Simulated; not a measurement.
# In6S6, PBE: a self-consistent calculation at fixed positions

Program: an electronic-structure code (development build), plane waves with its own PAW datasets. The cell is a slab in vacuum. It was generated, and needn't be a real material.

## Input

Lengths are in Å, energies in eV and positions fractional. Keys for the starting density, mixing and convergence are left out.

```yaml
crystal:
  lattice:
    - [4.064537, 0.0, 0.0]
    - [-0.024789, -4.231204, 0.0]
    - [0.0, 0.0, 33.37819118]
  atoms:
    - { symbol: In, position: [0.360463, 0.702972, 0.33227718] }
    - { symbol: In, position: [0.802737, 0.694625, 0.49229657] }
    - { symbol: In, position: [0.223386, 0.701702, 0.65503896] }
    - { symbol: In, position: [0.416096, 0.272378, 0.2546573] }
    - { symbol: In, position: [0.866571, 0.200921, 0.42783695] }
    - { symbol: In, position: [0.310666, 0.26644, 0.58550803] }
    - { symbol: S, position: [0.312437, 0.758141, 0.41385628] }
    - { symbol: S, position: [0.707086, 0.727025, 0.57736598] }
    - { symbol: S, position: [0.268261, 0.725811, 0.7453427] }
    - { symbol: S, position: [0.93486, 0.276166, 0.34017543] }
    - { symbol: S, position: [0.274994, 0.27697, 0.51244791] }
    - { symbol: S, position: [0.761697, 0.136292, 0.6713455] }
kpoints:
  mp_grid: { grid: [5, 4, 1], shift: [0.5, 0.0, 0.0] }
magnetization:
  spin_polarized: false
scf:
  occupations: { method: gaussian, width: 0.012 }
  lower_state_search: "off"
hamiltonian:
  pseudopotentials: { kind: paw }
  xc: pbe
efield:
  axis: 3
  dipole_correction: true
  amplitude: 0.121
basis:
  ecutwfc: 420
```

## Result

- Free energy: -38997.9163 eV per cell, -3249.8264 eV per atom (its zero depends on the PAW datasets)
- Energy extrapolated to zero smearing: -38997.9156 eV per cell
- Valence electrons: 114
- k-points at the start of the run: 11
- Spin: not polarised

Electrons near each atom are the smooth valence density's integral over a sphere (radii in Å: In 1.40, S 1.32). The spheres may overlap, only waves up to 11 Å⁻¹ are summed, and the values aren't ionic charges.

| Atom | Electrons |
|---|---|
| In 1 | 11.34 |
| In 2 | 11.30 |
| In 3 | 11.20 |
| In 4 | 11.23 |
| In 5 | 11.30 |
| In 6 | 11.39 |
| S 7 | 5.20 |
| S 8 | 5.22 |
| S 9 | 4.74 |
| S 10 | 5.20 |
| S 11 | 5.27 |
| S 12 | 5.04 |

Long-wave Fourier components of the smooth valence density, as its integral over the cell times exp(-iG·r), in electrons:

| h k l | d, Å | Re | Im |
|---|---|---|---|
| 0 0 1 | 33.378 | -72.2 | -6.79 |
| 0 0 2 | 16.689 | 2.93 | -0.49 |
| 0 0 3 | 11.126 | 17.1 | 8.08 |
| 0 0 4 | 8.345 | -0.28 | -0.68 |
| 0 0 5 | 6.676 | -4.76 | -10.1 |
| 0 0 6 | 5.563 | -0.76 | 8.67 |
| 0 0 7 | 4.768 | -2.11 | -2.18 |
| 0 1 0 | 4.231 | -7.92 | 0.08 |
| 0 1 1 | 4.198 | -6.90 | 0.04 |
| 0 1 -1 | 4.198 | 16.1 | -3.18 |
| 0 0 8 | 4.172 | 0.34 | 2.79 |
| 0 1 2 | 4.101 | -0.14 | 0.98 |
| 0 1 -2 | 4.101 | 0.92 | -1.06 |
| 1 0 0 | 4.064 | -6.42 | -15.8 |

This state isn't known to be the ground state.
